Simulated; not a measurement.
# S4F4Tb4, r2SCAN: a self-consistent calculation at fixed positions

Program: an electronic-structure code (development build), plane waves with its own PAW datasets. The cell matches entry 1532169 of the Crystallography Open Database, at 1.005 times its volume per atom.

## Input

Lengths are in Å, energies in eV and positions fractional. Keys for the starting density, mixing and convergence are left out.

```yaml
crystal:
  lattice:
    - [3.8165754, 3.8165754, 0.0]
    - [3.8165754, -3.8165754, 0.0]
    - [0.0, 0.0, 6.85004265]
  atoms:
    - { symbol: S, position: [0.25, 0.0, 0.6461] }
    - { symbol: S, position: [0.75, 0.5, 0.6461] }
    - { symbol: S, position: [0.25, 0.5, 0.3539] }
    - { symbol: S, position: [0.75, 0.0, 0.3539] }
    - { symbol: F, position: [0.0, 0.75, 0.0] }
    - { symbol: F, position: [0.5, 0.25, 0.0] }
    - { symbol: F, position: [0.0, 0.25, 0.0] }
    - { symbol: F, position: [0.5, 0.75, 0.0] }
    - { symbol: Tb, position: [0.25, 0.0, 0.22887] }
    - { symbol: Tb, position: [0.75, 0.5, 0.22887] }
    - { symbol: Tb, position: [0.25, 0.5, 0.77113] }
    - { symbol: Tb, position: [0.75, 0.0, 0.77113] }
kpoints:
  mp_grid: { grid: [4, 4, 3], shift: [0.5, 0.5, 0.5] }
magnetization:
  spin_polarized: true
scf:
  occupations: { method: fermi_dirac }
hamiltonian:
  pseudopotentials: { kind: paw }
  xc: r2scan
basis:
  ecutwfc: 500
```

## Result

- Free energy: -46718.1428 eV per cell, -3893.1786 eV per atom (its zero depends on the PAW datasets)
- Energy extrapolated to zero smearing: -46718.1359 eV per cell
- Valence electrons: 128
- k-points at the start of the run: 24 (the crystal's symmetry wasn't imposed)
- Spin: collinear
- Total spin moment of the cell: about 24.0 μB

Electrons near each atom are the smooth valence density's integral over a sphere (radii in Å: S 1.32, F 0.96, Tb 1.40). The spheres may overlap, only waves up to 11 Å⁻¹ are summed, and the values aren't ionic charges. The spin moments are the program's own, from other spheres that don't overlap.

| Atom | Electrons | Spin moment, μB |
|---|---|---|
| S 1 | 5.48 | -0.01 |
| S 2 | 5.48 | -0.01 |
| S 3 | 5.48 | -0.01 |
| S 4 | 5.48 | -0.01 |
| F 5 | 6.76 | 0.00 |
| F 6 | 6.76 | 0.00 |
| F 7 | 6.76 | 0.00 |
| F 8 | 6.76 | 0.00 |
| Tb 9 | 16.59 | 5.93 |
| Tb 10 | 16.59 | 5.93 |
| Tb 11 | 16.59 | 5.93 |
| Tb 12 | 16.59 | 5.93 |

Long-wave Fourier components of the smooth valence density, as its integral over the cell times exp(-iG·r), in electrons:

| h k l | d, Å | Re | Im |
|---|---|---|---|
| 0 0 1 | 6.850 | 22.9 | 0.00 |
| 0 0 2 | 3.425 | -28.9 | 0.00 |
| 1 1 1 | 3.334 | -38.8 | 0.00 |
| 1 1 -1 | 3.334 | 38.8 | 0.00 |
| 1 -1 1 | 3.334 | -38.8 | 0.00 |
| 1 -1 -1 | 3.334 | 38.8 | 0.00 |
| 0 2 0 | 2.699 | 30.2 | 0.00 |
| 2 0 0 | 2.699 | -30.2 | 0.00 |
| 1 1 2 | 2.549 | -17.8 | 0.00 |
| 1 1 -2 | 2.549 | 17.8 | 0.00 |
| 1 -1 2 | 2.549 | -17.8 | 0.00 |
| 1 -1 -2 | 2.549 | 17.8 | 0.00 |
| 0 2 1 | 2.511 | -19.0 | 0.00 |
| 0 2 -1 | 2.511 | -19.0 | 0.00 |

This state isn't known to be the ground state. An open f shell has many self-consistent states, and a run often ends in a higher one.
